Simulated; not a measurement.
# Ni2Se2, r2SCAN: a self-consistent calculation at fixed positions

Program: an electronic-structure code (development build), plane waves with its own PAW datasets. The cell is a known structure type with other elements put in, at an estimated volume. It was generated, and needn't be a real material.

## Input

Lengths are in Å, energies in eV and positions fractional. Keys for the starting density, mixing and convergence are left out.

```yaml
crystal:
  lattice:
    - [5.14184256, 2.57092128, 2.57092128]
    - [2.57092128, 5.14184256, 2.57092128]
    - [2.57092128, 2.57092128, 5.14184256]
  atoms:
    - { symbol: Ni, position: [0.0, 0.0, 0.0], spin: 2.0 }
    - { symbol: Ni, position: [0.5, 0.5, 0.5], spin: 2.0 }
    - { symbol: Se, position: [0.25, 0.25, 0.25] }
    - { symbol: Se, position: [0.75, 0.75, 0.75] }
kpoints:
  mp_grid: { grid: [6, 6, 6], shift: [0.5, 0.5, 0.5] }
magnetization:
  spin_polarized: true
scf:
  occupations: { method: fermi_dirac }
hamiltonian:
  pseudopotentials: { kind: paw }
  xc: r2scan
basis:
  ecutwfc: 500
```

## Result

- Free energy: -22647.9701 eV per cell, -5661.9925 eV per atom (its zero depends on the PAW datasets)
- Energy extrapolated to zero smearing: -22647.9587 eV per cell
- Valence electrons: 68
- k-points at the start of the run: 108 (the crystal's symmetry wasn't imposed)
- Spin: collinear
- Total spin moment of the cell: about 0.0 μB

Electrons near each atom are the smooth valence density's integral over a sphere (radii in Å: Ni 1.38, Se 1.40). The spheres may overlap, only waves up to 11 Å⁻¹ are summed, and the values aren't ionic charges. The spin moments are the program's own, from other spheres that don't overlap.

| Atom | Electrons | Spin moment, μB |
|---|---|---|
| Ni 1 | 17.33 | -1.22 |
| Ni 2 | 17.33 | 1.22 |
| Se 3 | 15.20 | 0.00 |
| Se 4 | 15.20 | 0.00 |

Long-wave Fourier components of the smooth valence density, as the integral over the cell of the density times exp(-iG·r), in electrons:

| h k l | d, Å | Re | Im |
|---|---|---|---|
| 1 0 1 | 2.969 | 5.28 | 0.00 |
| 2 2 2 | 2.969 | 5.30 | 0.00 |
| 0 1 1 | 2.969 | 5.28 | 0.00 |
| 1 1 0 | 2.969 | 5.28 | 0.00 |
| 1 1 2 | 2.571 | 44.4 | 0.00 |
| 1 2 1 | 2.571 | 44.4 | 0.00 |
| 2 1 1 | 2.571 | 44.4 | 0.00 |
| 1 -1 0 | 1.818 | 33.4 | 0.00 |
| 3 2 3 | 1.818 | 33.4 | 0.00 |
| 3 3 2 | 1.818 | 33.4 | 0.00 |
| 0 1 -1 | 1.818 | 33.4 | 0.00 |
| 2 3 3 | 1.818 | 33.4 | 0.00 |
| 1 0 -1 | 1.818 | 33.4 | 0.00 |
| 0 2 0 | 1.550 | 4.74 | 0.00 |

This state isn't known to be the ground state.
